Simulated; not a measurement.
# TeZn, PBE: a self-consistent calculation at fixed positions

Program: an electronic-structure code (development build), plane waves with its own PAW datasets. The cell is a known structure type with other elements put in, then strained and with its atoms displaced. It was generated, and needn't be a real material.

## Input

Lengths are in Å, energies in eV and positions fractional. Keys for the starting density, mixing and convergence are left out.

```yaml
crystal:
  lattice:
    - [0.17365, 3.079329, 2.975334]
    - [3.080347, 0.178526, 2.970458]
    - [3.028614, 3.02272, 0.230259]
  atoms:
    - { symbol: Te, position: [0.989749, 0.959937, 0.013701] }
    - { symbol: Zn, position: [0.467745, 0.437789, 0.555762] }
kpoints:
  mp_grid: { grid: [5, 5, 6], shift: [0.5, 0.5, 0.5] }
magnetization:
  spin_polarized: false
scf:
  occupations: { method: fermi_dirac }
  lower_state_search: "off"
hamiltonian:
  pseudopotentials: { kind: paw }
  xc: pbe
basis:
  ecutwfc: 420
```

## Result

- Free energy: -10299.2727 eV per cell, -5149.6364 eV per atom (its zero depends on the PAW datasets)
- Energy extrapolated to zero smearing: -10299.2542 eV per cell
- Valence electrons: 28
- k-points at the start of the run: 75
- Spin: not polarised

Electrons near each atom are the smooth valence density's integral over a sphere (radii in Å: Te 1.40, Zn 1.40). The spheres may overlap, only waves up to 11 Å⁻¹ are summed, and the values aren't ionic charges.

| Atom | Electrons |
|---|---|
| Te 1 | 14.07 |
| Zn 2 | 11.01 |

Long-wave Fourier components of the smooth valence density, as the integral over the cell of the density times exp(-iG·r), in electrons:

| h k l | d, Å | Re | Im |
|---|---|---|---|
| 1 1 1 | 3.606 | 1.65 | 0.26 |
| 1 0 0 | 3.334 | 1.53 | -1.13 |
| 0 1 0 | 3.326 | 1.71 | -0.84 |
| 0 0 1 | 3.242 | 1.76 | 2.16 |
| 0 1 1 | 2.959 | 17.4 | 1.85 |
| 1 0 1 | 2.953 | 17.4 | -1.43 |
| 1 1 0 | 2.845 | 15.2 | 7.34 |
| 2 1 1 | 2.134 | 12.3 | 4.79 |
| 1 2 1 | 2.132 | 11.1 | 6.99 |
| 1 1 2 | 2.130 | 13.1 | 0.20 |
| 1 -1 0 | 2.053 | 12.5 | -2.37 |
| 1 0 -1 | 1.978 | 11.2 | 4.23 |
| 0 1 -1 | 1.973 | 10.2 | 6.23 |
| 1 2 2 | 1.850 | -0.81 | 0.37 |

This state isn't known to be the ground state.
